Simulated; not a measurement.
# Be3Cl6, r2SCAN: a self-consistent calculation at fixed positions

Program: an electronic-structure code (development build), plane waves with its own PAW datasets. The cell is a known structure type with other elements put in, then strained and with its atoms displaced. It was generated, and needn't be a real material.

## Input

Lengths are in Å, energies in eV and positions fractional. Keys for the starting density, mixing and convergence are left out.

```yaml
crystal:
  lattice:
    - [6.008325, -0.017808, 0.029807]
    - [-3.019585, 5.242605, 0.006053]
    - [0.032967, 0.026764, 6.667456]
  atoms:
    - { symbol: Be, position: [0.46784, 0.001243, 0.339442] }
    - { symbol: Be, position: [0.99135, 0.458844, 0.661379] }
    - { symbol: Be, position: [0.508224, 0.52618, 0.997144] }
    - { symbol: Cl, position: [0.435636, 0.278406, 0.19163] }
    - { symbol: Cl, position: [0.71129, 0.118969, 0.565101] }
    - { symbol: Cl, position: [0.816871, 0.567504, 0.883732] }
    - { symbol: Cl, position: [0.310491, 0.41645, 0.789277] }
    - { symbol: Cl, position: [0.151904, 0.738407, 0.447751] }
    - { symbol: Cl, position: [0.568893, 0.823809, 0.129505] }
kpoints:
  mp_grid: { grid: [4, 4, 3], shift: [0.5, 0.0, 0.5] }
magnetization:
  spin_polarized: false
scf:
  occupations: { method: fermi_dirac }
  lower_state_search: "off"
hamiltonian:
  pseudopotentials: { kind: paw }
  xc: r2scan
basis:
  ecutwfc: 500
```

## Result

- Free energy: -6793.1659 eV per cell, -754.7962 eV per atom (its zero depends on the PAW datasets)
- Energy extrapolated to zero smearing: -6793.1659 eV per cell
- Valence electrons: 48
- k-points at the start of the run: 24
- Spin: not polarised

Electrons near each atom are the smooth valence density's integral over a sphere (radii in Å: Be 1.31, Cl 1.28). The spheres may overlap, only waves up to 11 Å⁻¹ are summed, and the values aren't ionic charges.

| Atom | Electrons |
|---|---|
| Be 1 | 2.74 |
| Be 2 | 2.15 |
| Be 3 | 3.93 |
| Cl 4 | 6.43 |
| Cl 5 | 6.36 |
| Cl 6 | 6.40 |
| Cl 7 | 6.43 |
| Cl 8 | 6.38 |
| Cl 9 | 6.41 |

Long-wave Fourier components of the smooth valence density, as the integral over the cell of the density times exp(-iG·r), in electrons:

| h k l | d, Å | Re | Im |
|---|---|---|---|
| 0 0 1 | 6.667 | 1.09 | 0.32 |
| 0 1 0 | 5.234 | -5.84 | 0.71 |
| 1 -1 0 | 5.224 | -3.08 | -0.97 |
| 1 0 0 | 5.197 | -9.31 | 0.82 |
| 0 1 1 | 4.133 | -4.27 | -6.83 |
| 1 0 1 | 4.124 | -8.30 | 9.39 |
| 1 -1 1 | 4.121 | 9.19 | 0.13 |
| 1 -1 -1 | 4.103 | 13.2 | -2.06 |
| 0 1 -1 | 4.101 | -9.73 | 8.48 |
| 1 0 -1 | 4.074 | -3.79 | -4.45 |
| 0 0 2 | 3.333 | -0.21 | -1.17 |
| 1 -2 0 | 3.025 | -4.87 | 9.02 |
| 1 1 0 | 3.009 | -2.44 | 7.38 |
| 2 -1 0 | 3.004 | -4.90 | -7.85 |

This state isn't known to be the ground state.
